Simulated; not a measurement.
# N8, a composed functional: a self-consistent calculation at fixed positions

Program: an electronic-structure code (development build), plane waves with its own PAW datasets. The cell is strained, with displaced atoms. It was generated, and needn't be a real material.

## Input

Lengths are in Å, energies in eV and positions fractional. Keys for the starting density, mixing and convergence are left out.

```yaml
crystal:
  lattice:
    - [5.6257966, -0.05070698, 0.00486942]
    - [-0.05070698, 5.49671332, -0.05140441]
    - [0.00486942, -0.05140441, 5.41643387]
  atoms:
    - { symbol: "N", position: [0.05358792, 0.04534049, 0.05881465] }
    - { symbol: "N", position: [0.44590229, 0.94668741, 0.55948026] }
    - { symbol: "N", position: [0.55580203, 0.45231298, 0.94715325] }
    - { symbol: "N", position: [0.94836238, 0.55798083, 0.44366508] }
    - { symbol: "N", position: [0.93700447, 0.93891913, 0.9458126] }
    - { symbol: "N", position: [0.55591252, 0.04459971, 0.44371318] }
    - { symbol: "N", position: [0.44721649, 0.56566425, 0.05813786] }
    - { symbol: "N", position: [0.04244764, 0.4423764, 0.55031164] }
kpoints:
  mp_grid: { grid: [3, 4, 4], shift: [0.5, 0.0, 0.0] }
magnetization:
  spin_polarized: false
scf:
  occupations: { method: fermi_dirac, width: 0.0169 }
  lower_state_search: "off"
hamiltonian:
  pseudopotentials: { kind: paw }
  xc: { exchange: pbe, correlation: lda }
basis:
  ecutwfc: 420
```

## Result

- Free energy: -3124.4852 eV per cell, -390.5607 eV per atom (its zero depends on the PAW datasets)
- Energy extrapolated to zero smearing: -3124.4852 eV per cell
- Valence electrons: 40
- k-points at the start of the run: 26
- Spin: not polarised

Electrons near each atom are the smooth valence density's integral over a sphere (radii in Å: N 1.02). The spheres may overlap, only waves up to 11 Å⁻¹ are summed, and the values aren't ionic charges.

| Atom | Electrons |
|---|---|
| N 1 | 5.70 |
| N 2 | 5.81 |
| N 3 | 5.69 |
| N 4 | 5.85 |
| N 5 | 5.70 |
| N 6 | 5.81 |
| N 7 | 5.70 |
| N 8 | 5.85 |

Long-wave Fourier components of the smooth valence density, as its integral over the cell times exp(-iG·r), in electrons:

| h k l | d, Å | Re | Im |
|---|---|---|---|
| 1 0 0 | 5.625 | 0.07 | 0.61 |
| 0 1 0 | 5.495 | 0.25 | 1.10 |
| 0 0 1 | 5.416 | -0.02 | -0.33 |
| 1 -1 0 | 3.967 | -0.22 | 0.20 |
| 1 0 1 | 3.904 | -0.45 | -0.13 |
| 1 0 -1 | 3.898 | -0.13 | 0.25 |
| 1 1 0 | 3.896 | -0.28 | -0.40 |
| 0 1 -1 | 3.894 | -0.15 | 0.46 |
| 0 1 1 | 3.821 | 0.11 | 0.62 |
| 1 -1 1 | 3.223 | 22.9 | -0.13 |
| 1 1 -1 | 3.181 | 22.5 | 0.45 |
| 1 -1 -1 | 3.178 | 22.4 | 0.10 |
| 1 1 1 | 3.144 | 22.5 | 0.06 |
| 2 0 0 | 2.812 | 19.0 | 0.42 |

This state isn't known to be the ground state.
